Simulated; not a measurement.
# Zn4Ca8N7, a composed functional: a self-consistent calculation at fixed positions

Program: an electronic-structure code (development build), plane waves with its own PAW datasets. The cell is a crystal's, with a point defect. It was generated, and needn't be a real material.

## Input

Lengths are in Å, energies in eV and positions fractional. Keys for the starting density, mixing and convergence are left out.

```yaml
crystal:
  lattice:
    - [0.057971, 7.189264, -0.106391]
    - [7.152728, 0.057971, 0.145162]
    - [1.674483, 1.905762, -6.395119]
  atoms:
    - { symbol: Zn, position: [0.99341, 0.995202, 0.995662] }
    - { symbol: Zn, position: [0.997044, 0.501024, 0.998694] }
    - { symbol: Zn, position: [0.492932, 0.003801, 0.004846] }
    - { symbol: Zn, position: [0.488286, 0.498641, 0.007736] }
    - { symbol: Ca, position: [0.169107, 0.157515, 0.322641] }
    - { symbol: Ca, position: [0.178895, 0.665637, 0.322556] }
    - { symbol: Ca, position: [0.665661, 0.166925, 0.325517] }
    - { symbol: Ca, position: [0.661197, 0.669222, 0.332371] }
    - { symbol: Ca, position: [0.331979, 0.327382, 0.673786] }
    - { symbol: Ca, position: [0.341625, 0.841267, 0.660769] }
    - { symbol: Ca, position: [0.826751, 0.330865, 0.674491] }
    - { symbol: Ca, position: [0.840524, 0.832411, 0.673281] }
    - { symbol: "N", position: [0.057786, 0.071722, 0.710348] }
    - { symbol: "N", position: [0.571718, 0.076001, 0.694758] }
    - { symbol: "N", position: [0.56295, 0.567301, 0.712497] }
    - { symbol: "N", position: [0.423784, 0.420332, 0.293999] }
    - { symbol: "N", position: [0.417994, 0.930755, 0.28635] }
    - { symbol: "N", position: [0.925562, 0.431603, 0.290741] }
    - { symbol: "N", position: [0.921667, 0.920336, 0.286839] }
kpoints:
  mp_grid: { grid: [3, 3, 3], shift: [0.0, 0.0, 0.0] }
magnetization:
  spin_polarized: false
scf:
  occupations: { method: gaussian, width: 0.08 }
  lower_state_search: "off"
hamiltonian:
  pseudopotentials: { kind: paw }
  xc: { exchange: r2scan, correlation: pbe }
basis:
  ecutwfc: 500
```

## Result

- Free energy: -30582.4448 eV per cell, -1609.6024 eV per atom (its zero depends on the PAW datasets)
- Energy extrapolated to zero smearing: -30582.4323 eV per cell
- Valence electrons: 163
- k-points at the start of the run: 14
- Spin: not polarised

Electrons near each atom are the smooth valence density's integral over a sphere (radii in Å: Zn 1.40, Ca 1.40, N 1.02). The spheres may overlap, only waves up to 11 Å⁻¹ are summed, and the values aren't ionic charges.

| Atom | Electrons |
|---|---|
| Zn 1 | 11.91 |
| Zn 2 | 11.45 |
| Zn 3 | 11.79 |
| Zn 4 | 11.85 |
| Ca 5 | 8.55 |
| Ca 6 | 8.51 |
| Ca 7 | 8.57 |
| Ca 8 | 8.55 |
| Ca 9 | 8.54 |
| Ca 10 | 8.55 |
| Ca 11 | 8.53 |
| Ca 12 | 8.52 |
| N 13 | 4.86 |
| N 14 | 4.79 |
| N 15 | 4.81 |
| N 16 | 4.86 |
| N 17 | 4.90 |
| N 18 | 4.80 |
| N 19 | 4.82 |

Long-wave Fourier components of the smooth valence density, as the integral over the cell of the density times exp(-iG·r), in electrons:

| h k l | d, Å | Re | Im |
|---|---|---|---|
| 0 1 0 | 6.958 | 5.38 | -2.47 |
| 1 0 0 | 6.865 | -5.43 | 1.15 |
| 0 0 1 | 6.399 | 3.10 | -5.65 |
| 1 0 1 | 5.579 | -0.61 | -3.37 |
| 0 1 1 | 5.372 | 0.89 | 4.38 |
| 1 -1 0 | 5.025 | 4.56 | -0.85 |
| 1 1 0 | 4.760 | 3.37 | -2.10 |
| 1 1 1 | 4.734 | 1.99 | 5.14 |
| 0 1 -1 | 4.244 | -4.59 | -3.37 |
| 1 0 -1 | 4.112 | 5.60 | 0.92 |
| 1 -1 1 | 4.051 | -0.73 | 4.61 |
| 1 -1 -1 | 3.860 | -0.66 | -4.41 |
| 2 0 1 | 3.487 | 26.2 | 1.69 |
| 0 2 0 | 3.479 | 28.4 | 3.15 |

This state isn't known to be the ground state.
